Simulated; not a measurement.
# PtF6Eu, a composed functional: a self-consistent calculation at fixed positions

Program: an electronic-structure code (development build), plane waves with its own PAW datasets. The cell is a known structure type with other elements put in, then strained and with its atoms displaced. It was generated, and needn't be a real material.

## Input

Lengths are in Å, energies in eV and positions fractional. Keys for the starting density, mixing and convergence are left out.

```yaml
crystal:
  lattice:
    - [5.475639, 0.01939, -0.05914]
    - [-2.721028, 4.850636, 0.123247]
    - [-2.787826, 1.712116, 4.959555]
  atoms:
    - { symbol: Pt, position: [0.002038, 0.996107, 0.994754] }
    - { symbol: F, position: [0.251979, 0.109442, 0.781482] }
    - { symbol: F, position: [0.904764, 0.360775, 0.785306] }
    - { symbol: F, position: [0.651314, 0.763091, 0.793227] }
    - { symbol: F, position: [0.759256, 0.909898, 0.208575] }
    - { symbol: F, position: [0.090191, 0.641219, 0.217268] }
    - { symbol: F, position: [0.36156, 0.245791, 0.204852] }
    - { symbol: Eu, position: [0.497939, 0.502135, 0.501842] }
kpoints:
  mp_grid: { grid: [4, 4, 4], shift: [0.0, 0.0, 0.0] }
magnetization:
  spin_polarized: false
scf:
  occupations: { method: cold, width: 0.1218 }
  lower_state_search: "off"
hamiltonian:
  pseudopotentials: { kind: paw }
  xc: { exchange: { rpbe: 0.62, slater: 0.38 }, correlation: pbe }
total_charge: -1
basis:
  ecutwfc: 420
```

## Result

- Free energy: -25851.0093 eV per cell, -3231.3762 eV per atom (its zero depends on the PAW datasets)
- Energy extrapolated to zero smearing: -25850.9611 eV per cell
- Valence electrons: 78
- k-points at the start of the run: 36
- Spin: not polarised

Electrons near each atom are the smooth valence density's integral over a sphere (radii in Å: Pt 1.40, F 0.96, Eu 1.40). The spheres may overlap, only waves up to 11 Å⁻¹ are summed, and the values aren't ionic charges.

| Atom | Electrons |
|---|---|
| Pt 1 | 17.78 |
| F 2 | 6.77 |
| F 3 | 6.76 |
| F 4 | 6.76 |
| F 5 | 6.74 |
| F 6 | 6.80 |
| F 7 | 6.72 |
| Eu 8 | 14.91 |

Long-wave Fourier components of the smooth valence density, as its integral over the cell times exp(-iG·r), in electrons:

| h k l | d, Å | Re | Im |
|---|---|---|---|
| 0 0 1 | 4.895 | 10.6 | 0.70 |
| 1 -1 -1 | 4.575 | 4.89 | -1.57 |
| 0 1 0 | 4.557 | 4.21 | -0.11 |
| 1 0 0 | 4.550 | 4.36 | 0.14 |
| 0 1 1 | 4.128 | 30.7 | 0.31 |
| 1 0 -1 | 4.008 | 29.2 | 0.34 |
| 1 -1 0 | 3.921 | 29.8 | -0.36 |
| 1 -1 -2 | 2.962 | 18.0 | 0.24 |
| 1 0 1 | 2.913 | 16.6 | 0.50 |
| 0 1 -1 | 2.874 | 16.5 | -0.09 |
| 1 1 0 | 2.796 | 3.56 | 1.27 |
| 1 -2 -1 | 2.778 | 4.59 | -0.88 |
| 2 -1 -1 | 2.737 | 4.87 | -0.21 |
| 0 1 2 | 2.559 | -0.73 | 1.02 |

This state isn't known to be the ground state.
